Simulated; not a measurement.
# Ni3Se4, r2SCAN: a self-consistent calculation at fixed positions

Program: an electronic-structure code (development build), plane waves with its own PAW datasets. The cell is strained, with displaced atoms. It was generated, and needn't be a real material.

## Input

Lengths are in Å, energies in eV and positions fractional. Keys for the starting density, mixing and convergence are left out.

```yaml
crystal:
  lattice:
    - [0.050982, 3.818967, 0.031953]
    - [6.287745, 0.086864, 0.031607]
    - [-3.140429, 1.820161, -5.287013]
  atoms:
    - { symbol: Ni, position: [0.008402, 0.995346, 0.975304] }
    - { symbol: Ni, position: [0.28794, 0.749276, 0.498284] }
    - { symbol: Ni, position: [0.766572, 0.266622, 0.525664] }
    - { symbol: Se, position: [0.107762, 0.191086, 0.734165] }
    - { symbol: Se, position: [0.85679, 0.77749, 0.236239] }
    - { symbol: Se, position: [0.604595, 0.70915, 0.727779] }
    - { symbol: Se, position: [0.348489, 0.301477, 0.255666] }
kpoints:
  mp_grid: { grid: [5, 4, 4], shift: [0.5, 0.5, 0.5] }
magnetization:
  spin_polarized: false
scf:
  occupations: { method: gaussian, width: 0.1072 }
  lower_state_search: "off"
hamiltonian:
  pseudopotentials: { kind: paw }
  xc: r2scan
basis:
  ecutwfc: 500
```

## Result

- Free energy: -39449.7185 eV per cell, -5635.6741 eV per atom (its zero depends on the PAW datasets)
- Energy extrapolated to zero smearing: -39449.7060 eV per cell
- Valence electrons: 118
- k-points at the start of the run: 40
- Spin: not polarised

Electrons near each atom are the smooth valence density's integral over a sphere (radii in Å: Ni 1.38, Se 1.40). The spheres may overlap, only waves up to 11 Å⁻¹ are summed, and the values aren't ionic charges.

| Atom | Electrons |
|---|---|
| Ni 1 | 17.61 |
| Ni 2 | 17.85 |
| Ni 3 | 17.64 |
| Se 4 | 15.05 |
| Se 5 | 14.91 |
| Se 6 | 15.15 |
| Se 7 | 14.99 |

Long-wave Fourier components of the smooth valence density, as its integral over the cell times exp(-iG·r), in electrons:

| h k l | d, Å | Re | Im |
|---|---|---|---|
| 0 1 -1 | 5.424 | 15.4 | -4.56 |
| 0 1 0 | 5.382 | 14.0 | 1.57 |
| 0 0 1 | 5.287 | -18.8 | 4.77 |
| 1 0 0 | 3.610 | 13.0 | -1.05 |
| 1 0 1 | 3.571 | 15.1 | 1.92 |
| 1 1 0 | 3.303 | 19.5 | -10.2 |
| 1 -1 1 | 3.224 | 18.6 | -8.45 |
| 0 2 -1 | 3.143 | 19.8 | -1.97 |
| 0 1 -2 | 3.086 | 13.3 | -3.39 |
| 0 1 1 | 3.062 | 17.6 | 5.69 |
| 1 1 -1 | 2.826 | -48.0 | -1.71 |
| 1 1 1 | 2.777 | 23.7 | 17.9 |
| 1 -1 0 | 2.765 | 23.2 | 5.60 |
| 1 -1 2 | 2.741 | -45.1 | 1.97 |

This state isn't known to be the ground state.
